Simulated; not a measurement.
# Pt3Yb, PBE: a self-consistent calculation at fixed positions

Program: an electronic-structure code (development build), plane waves with its own PAW datasets. The cell is strained, with displaced atoms. It was generated, and needn't be a real material.

## Input

Lengths are in Å, energies in eV and positions fractional. Keys for the starting density, mixing and convergence are left out.

```yaml
crystal:
  lattice:
    - [3.953098, -0.057734, 0.003499]
    - [-0.057734, 3.987271, -0.037654]
    - [0.003499, -0.037654, 3.971505]
  atoms:
    - { symbol: Pt, position: [0.972828, 0.497338, 0.467159] }
    - { symbol: Pt, position: [0.473929, 0.944797, 0.453489] }
    - { symbol: Pt, position: [0.396752, 0.46321, 0.034035] }
    - { symbol: Yb, position: [0.988801, 0.983357, 0.975156] }
kpoints:
  mp_grid: { grid: [5, 5, 5], shift: [0.5, 0.5, 0.5] }
magnetization:
  spin_polarized: true
scf:
  occupations: { method: fermi_dirac }
hamiltonian:
  pseudopotentials: { kind: paw }
  xc: pbe
basis:
  ecutwfc: 420
```

## Result

- Free energy: -51365.0103 eV per cell, -12841.2526 eV per atom (its zero depends on the PAW datasets)
- Energy extrapolated to zero smearing: -51364.8852 eV per cell
- Valence electrons: 78
- k-points at the start of the run: 63
- Spin: collinear
- Total spin moment of the cell: about 0.5 μB

Electrons near each atom are the smooth valence density's integral over a sphere (radii in Å: Pt 1.40, Yb 1.40). The spheres may overlap, only waves up to 11 Å⁻¹ are summed, and the values aren't ionic charges. The spin moments are the program's own, from other spheres that don't overlap.

| Atom | Electrons | Spin moment, μB |
|---|---|---|
| Pt 1 | 17.31 | 0.03 |
| Pt 2 | 17.26 | 0.03 |
| Pt 3 | 17.41 | 0.03 |
| Yb 4 | 22.62 | 0.39 |

Long-wave Fourier components of the smooth valence density, as the integral over the cell of the density times exp(-iG·r), in electrons:

| h k l | d, Å | Re | Im |
|---|---|---|---|
| 0 1 0 | 3.986 | 5.07 | 3.23 |
| 0 0 1 | 3.971 | 5.91 | -6.47 |
| 1 0 0 | 3.952 | 8.24 | -6.64 |
| 1 -1 0 | 2.848 | 4.96 | 3.93 |
| 0 1 -1 | 2.840 | 6.37 | -7.75 |
| 1 0 1 | 2.803 | 5.80 | -0.06 |
| 1 0 -1 | 2.799 | 8.99 | -10.0 |
| 0 1 1 | 2.787 | 6.77 | 0.05 |
| 1 1 0 | 2.766 | 3.12 | 3.67 |
| 1 -1 1 | 2.330 | 37.1 | 7.05 |
| 1 -1 -1 | 2.299 | 34.7 | -1.90 |
| 1 1 -1 | 2.283 | 32.5 | 8.79 |
| 1 1 1 | 2.257 | 31.1 | 17.6 |
| 0 2 0 | 1.993 | 28.3 | 9.54 |

This state isn't known to be the ground state.
